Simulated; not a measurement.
# F2TmV, PBEsol: a self-consistent calculation at fixed positions

Program: an electronic-structure code (development build), plane waves with its own PAW datasets. The cell is a known structure type with other elements put in, then strained and with its atoms displaced. It was generated, and needn't be a real material.

## Input

Lengths are in Å, energies in eV and positions fractional. Keys for the starting density, mixing and convergence are left out.

```yaml
crystal:
  lattice:
    - [3.430841, 0.013219, 0.011124]
    - [-1.703972, 2.846118, 0.042586]
    - [0.020199, 0.100954, 6.027555]
  atoms:
    - { symbol: F, position: [0.326817, 0.647802, 0.229535] }
    - { symbol: F, position: [0.644654, 0.388759, 0.742764] }
    - { symbol: Tm, position: [0.078324, 0.068318, 0.490356] }
    - { symbol: V, position: [0.033352, 0.029518, 0.998573] }
kpoints:
  mp_grid: { grid: [6, 6, 3], shift: [0.5, 0.0, 0.0] }
magnetization:
  spin_polarized: false
scf:
  occupations: { method: fermi_dirac, width: 0.0293 }
  lower_state_search: "off"
hamiltonian:
  pseudopotentials: { kind: paw }
  xc: pbesol
basis:
  ecutwfc: 420
```

## Result

- Free energy: -17280.2408 eV per cell, -4320.0602 eV per atom (its zero depends on the PAW datasets)
- Energy extrapolated to zero smearing: -17280.2188 eV per cell
- Valence electrons: 50
- k-points at the start of the run: 54
- Spin: not polarised

Electrons near each atom are the smooth valence density's integral over a sphere (radii in Å: F 0.96, Tm 1.40, V 1.40). The spheres may overlap, only waves up to 11 Å⁻¹ are summed, and the values aren't ionic charges.

| Atom | Electrons |
|---|---|
| F 1 | 6.69 |
| F 2 | 6.67 |
| Tm 3 | 21.09 |
| V 4 | 11.77 |

Long-wave Fourier components of the smooth valence density, as its integral over the cell times exp(-iG·r), in electrons:

| h k l | d, Å | Re | Im |
|---|---|---|---|
| 0 0 1 | 6.025 | -8.49 | -1.09 |
| 0 0 2 | 3.013 | 13.5 | 0.20 |
| 1 0 0 | 2.950 | 16.2 | -9.67 |
| 1 -1 0 | 2.930 | 21.3 | -1.72 |
| 0 1 0 | 2.852 | 14.8 | -7.11 |
| 1 0 1 | 2.674 | -14.5 | 3.11 |
| 1 -1 -1 | 2.647 | -16.8 | 0.41 |
| 1 0 -1 | 2.626 | 3.06 | 6.08 |
| 1 -1 1 | 2.623 | 2.02 | 2.64 |
| 0 1 1 | 2.611 | 0.71 | 3.71 |
| 0 1 -1 | 2.545 | -12.6 | 6.78 |
| 1 0 2 | 2.132 | 21.6 | -4.64 |
| 1 -1 -2 | 2.113 | 19.6 | -2.47 |
| 0 1 2 | 2.107 | 23.9 | -4.38 |

This state isn't known to be the ground state.
